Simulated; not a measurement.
# K2PtS2, PBE: a self-consistent calculation at fixed positions

Program: an electronic-structure code (development build), plane waves with its own PAW datasets. The cell is strained, with displaced atoms. It was generated, and needn't be a real material.

## Input

Lengths are in Å, energies in eV and positions fractional. Keys for the starting density, mixing and convergence are left out.

```yaml
crystal:
  lattice:
    - [0.011204, 0.012596, 3.586353]
    - [4.706962, -3.581178, 1.795377]
    - [4.66466, 3.540021, -1.766135]
  atoms:
    - { symbol: K, position: [0.429204, 0.735078, 0.667798] }
    - { symbol: K, position: [0.493565, 0.31108, 0.314018] }
    - { symbol: Pt, position: [0.023285, 0.015869, 0.003391] }
    - { symbol: S, position: [0.670867, 0.834947, 0.173917] }
    - { symbol: S, position: [0.255565, 0.256932, 0.74736] }
kpoints:
  mp_grid: { grid: [6, 3, 3], shift: [0.0, 0.5, 0.0] }
magnetization:
  spin_polarized: false
scf:
  occupations: { method: fermi_dirac }
  lower_state_search: "off"
hamiltonian:
  pseudopotentials: { kind: paw }
  xc: pbe
basis:
  ecutwfc: 420
```

## Result

- Free energy: -17406.6451 eV per cell, -3481.3290 eV per atom (its zero depends on the PAW datasets)
- Energy extrapolated to zero smearing: -17406.6443 eV per cell
- Valence electrons: 48
- k-points at the start of the run: 28
- Spin: not polarised

Electrons near each atom are the smooth valence density's integral over a sphere (radii in Å: K 1.40, Pt 1.40, S 1.32). The spheres may overlap, only waves up to 11 Å⁻¹ are summed, and the values aren't ionic charges.

| Atom | Electrons |
|---|---|
| K 1 | 7.86 |
| K 2 | 7.87 |
| Pt 3 | 17.32 |
| S 4 | 5.79 |
| S 5 | 5.34 |

Long-wave Fourier components of the smooth valence density, as the integral over the cell of the density times exp(-iG·r), in electrons:

| h k l | d, Å | Re | Im |
|---|---|---|---|
| 0 1 0 | 5.700 | 14.2 | -1.74 |
| 0 0 1 | 5.652 | 11.1 | -0.13 |
| 0 1 1 | 4.686 | 12.7 | -1.20 |
| 0 1 -1 | 3.567 | 18.2 | -0.08 |
| 1 1 0 | 3.356 | 9.93 | -2.11 |
| 1 0 -1 | 3.342 | 8.23 | -0.86 |
| 1 0 0 | 3.213 | -0.18 | -4.56 |
| 1 1 -1 | 3.195 | -0.50 | -2.65 |
| 0 2 1 | 2.871 | 18.7 | -4.38 |
| 0 1 2 | 2.852 | 19.8 | -1.53 |
| 0 2 0 | 2.850 | -1.67 | 2.74 |
| 0 0 2 | 2.826 | 0.69 | -3.12 |
| 1 1 1 | 2.652 | 13.8 | -1.84 |
| 1 2 0 | 2.652 | 15.2 | -3.32 |

This state isn't known to be the ground state.
